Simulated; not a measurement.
# Ce3Pd3Mg3, a composed functional +U: a self-consistent calculation at fixed positions

Program: an electronic-structure code (development build), plane waves with its own PAW datasets. The cell is strained, with displaced atoms. It was generated, and needn't be a real material.

## Input

Lengths are in Å, energies in eV and positions fractional. Keys for the starting density, mixing and convergence are left out.

```yaml
crystal:
  lattice:
    - [3.935267, 6.806531, -0.012147]
    - [-3.966607, 6.824625, -0.007711]
    - [-0.002373, -0.006132, 4.131595]
  atoms:
    - { symbol: Ce, position: [0.574761, 0.432239, 0.564812] }
    - { symbol: Ce, position: [0.388411, 0.045256, 0.530214] }
    - { symbol: Ce, position: [0.010666, 0.543245, 0.483798] }
    - { symbol: Pd, position: [0.00294, 0.989239, 0.454777] }
    - { symbol: Mg, position: [0.244276, 0.759998, 0.975242] }
    - { symbol: Mg, position: [0.767987, 0.975511, 0.014426] }
    - { symbol: Mg, position: [0.01808, 0.241399, 0.995224] }
    - { symbol: Pd, position: [0.33983, 0.335516, 0.990393] }
    - { symbol: Pd, position: [0.656861, 0.67687, 0.05209] }
kpoints:
  mp_grid: { grid: [3, 3, 4], shift: [0.5, 0.0, 0.5] }
magnetization:
  spin_polarized: false
scf:
  occupations: { method: fermi_dirac }
hamiltonian:
  pseudopotentials: { kind: paw }
  xc: { exchange: r2scan, correlation: pbesol }
  hubbard:
    projectors: all-electron-ortho-atomic
    sites:
      - { species: Ce, l: f, u_eff: 4.07 }
      - { species: Pd, l: d, u_eff: 2.18 }
basis:
  ecutwfc: 500
```

## Result

- Free energy: -46563.9025 eV per cell, -5173.7669 eV per atom (its zero depends on the PAW datasets)
- Energy extrapolated to zero smearing: -46563.6729 eV per cell
- Valence electrons: 120
- k-points at the start of the run: 18
- Spin: not polarised

Electrons near each atom are the smooth valence density's integral over a sphere (radii in Å: Ce 1.40, Pd 1.40, Mg 1.40). The spheres may overlap, only waves up to 11 Å⁻¹ are summed, and the values aren't ionic charges.

| Atom | Electrons |
|---|---|
| Ce 1 | 9.24 |
| Ce 2 | 9.27 |
| Ce 3 | 9.27 |
| Pd 4 | 17.31 |
| Mg 5 | 8.94 |
| Mg 6 | 8.90 |
| Mg 7 | 9.00 |
| Pd 8 | 17.45 |
| Pd 9 | 17.34 |

Eigenvalues of the Hubbard occupation matrices (for one spin):

- Ce 1 4f: 0.00 0.00 0.01 0.01 0.01 0.01 0.48
- Ce 2 4f: 0.00 0.00 0.01 0.01 0.01 0.01 0.46
- Ce 3 4f: 0.00 0.00 0.01 0.01 0.01 0.01 0.47
- Pd 4 4d: 0.96 0.96 0.97 0.97 0.97
- Pd 8 4d: 0.93 0.94 0.94 0.94 0.95
- Pd 9 4d: 0.94 0.95 0.95 0.95 0.96

Long-wave Fourier components of the smooth valence density, as its integral over the cell times exp(-iG·r), in electrons:

| h k l | d, Å | Re | Im |
|---|---|---|---|
| 0 1 0 | 6.850 | 1.97 | -0.99 |
| 1 0 0 | 6.823 | 2.67 | -4.12 |
| 1 1 0 | 6.816 | 0.65 | -0.14 |
| 0 0 1 | 4.132 | 18.2 | -3.69 |
| 1 -1 0 | 3.951 | 31.4 | 3.00 |
| 1 2 0 | 3.947 | 25.8 | 8.52 |
| 2 1 0 | 3.931 | 23.7 | -3.64 |
| 0 1 -1 | 3.539 | -17.0 | 5.67 |
| 1 0 -1 | 3.538 | -20.3 | 5.37 |
| 1 1 -1 | 3.538 | -10.4 | -0.38 |
| 0 1 1 | 3.537 | -6.41 | -1.00 |
| 1 0 1 | 3.530 | -8.96 | -4.74 |
| 1 1 1 | 3.529 | -15.4 | 1.77 |
| 0 2 0 | 3.425 | 4.01 | 3.59 |

This state isn't known to be the ground state.
